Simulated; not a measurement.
# Tl4O6C2, r2SCAN with spin-orbit coupling: a self-consistent calculation at fixed positions

Program: an electronic-structure code (development build), plane waves with its own PAW datasets. The cell matches entry 2017545 of the Crystallography Open Database, at 0.977 times its volume per atom.

## Input

Lengths are in Å, energies in eV and positions fractional. Keys for the starting density, mixing and convergence are left out.

```yaml
crystal:
  lattice:
    - [0.0, 5.110301, 0.0]
    - [5.963671, -2.55515, 0.0]
    - [-2.17026, 2.55515, -6.051906]
  atoms:
    - { symbol: Tl, position: [0.065, 0.824, 0.694] }
    - { symbol: Tl, position: [0.935, 0.176, 0.306] }
    - { symbol: Tl, position: [0.365, 0.4708, 0.7408] }
    - { symbol: Tl, position: [0.635, 0.5292, 0.2592] }
    - { symbol: O, position: [0.38, 0.198, 0.998] }
    - { symbol: O, position: [0.18, 0.802, 0.002] }
    - { symbol: O, position: [0.62, 0.802, 0.002] }
    - { symbol: O, position: [0.82, 0.198, 0.998] }
    - { symbol: O, position: [0.66, 0.0, 0.68] }
    - { symbol: O, position: [0.34, 0.0, 0.32] }
    - { symbol: C, position: [0.62, 0.135, 0.895] }
    - { symbol: C, position: [0.38, 0.865, 0.105] }
kpoints:
  mp_grid: { grid: [4, 3, 3], shift: [0.5, 0.0, 0.5] }
magnetization:
  noncollinear: true
  spin_orbit: true
scf:
  occupations: { method: fermi_dirac, width: 0.1095 }
hamiltonian:
  pseudopotentials: { kind: paw_fr }
  xc: r2scan
basis:
  ecutwfc: 500
```

## Result

- Free energy: -49613.0655 eV per cell, -4134.4221 eV per atom (its zero depends on the PAW datasets)
- Energy extrapolated to zero smearing: -49613.0655 eV per cell
- Valence electrons: 96
- k-points at the start of the run: 18
- Spin: spinor wavefunctions, with every site's spin moment under 0.01 μB

Electrons near each atom are the smooth valence density's integral over a sphere (radii in Å: Tl 1.40, O 0.95, C 1.06). The spheres may overlap, only waves up to 11 Å⁻¹ are summed, and the values aren't ionic charges.

| Atom | Electrons |
|---|---|
| Tl 1 | 11.19 |
| Tl 2 | 11.19 |
| Tl 3 | 11.24 |
| Tl 4 | 11.24 |
| O 5 | 5.98 |
| O 6 | 5.98 |
| O 7 | 5.98 |
| O 8 | 5.98 |
| O 9 | 5.85 |
| O 10 | 5.85 |
| C 11 | 5.73 |
| C 12 | 5.73 |

Long-wave Fourier components of the smooth valence density, as its integral over the cell times exp(-iG·r), in electrons:

| h k l | d, Å | Re | Im |
|---|---|---|---|
| 0 0 1 | 6.052 | 13.9 | 0.00 |
| 0 1 0 | 5.614 | 11.4 | 0.00 |
| 0 1 -1 | 5.053 | 13.7 | 0.00 |
| 1 0 0 | 4.560 | -8.22 | 0.00 |
| 1 -1 1 | 4.560 | -8.22 | 0.00 |
| 1 0 1 | 4.152 | 1.19 | 0.00 |
| 1 -1 0 | 4.152 | 1.19 | 0.00 |
| 0 1 1 | 3.560 | -5.21 | 0.00 |
| 1 0 -1 | 3.284 | -15.3 | 0.00 |
| 1 -1 2 | 3.284 | -15.3 | 0.00 |
| 0 1 -2 | 3.143 | -1.75 | 0.00 |
| 1 1 0 | 3.137 | 14.7 | 0.00 |
| 1 -2 1 | 3.137 | 14.7 | 0.00 |
| 0 0 2 | 3.026 | -11.1 | 0.00 |

This state isn't known to be the ground state.
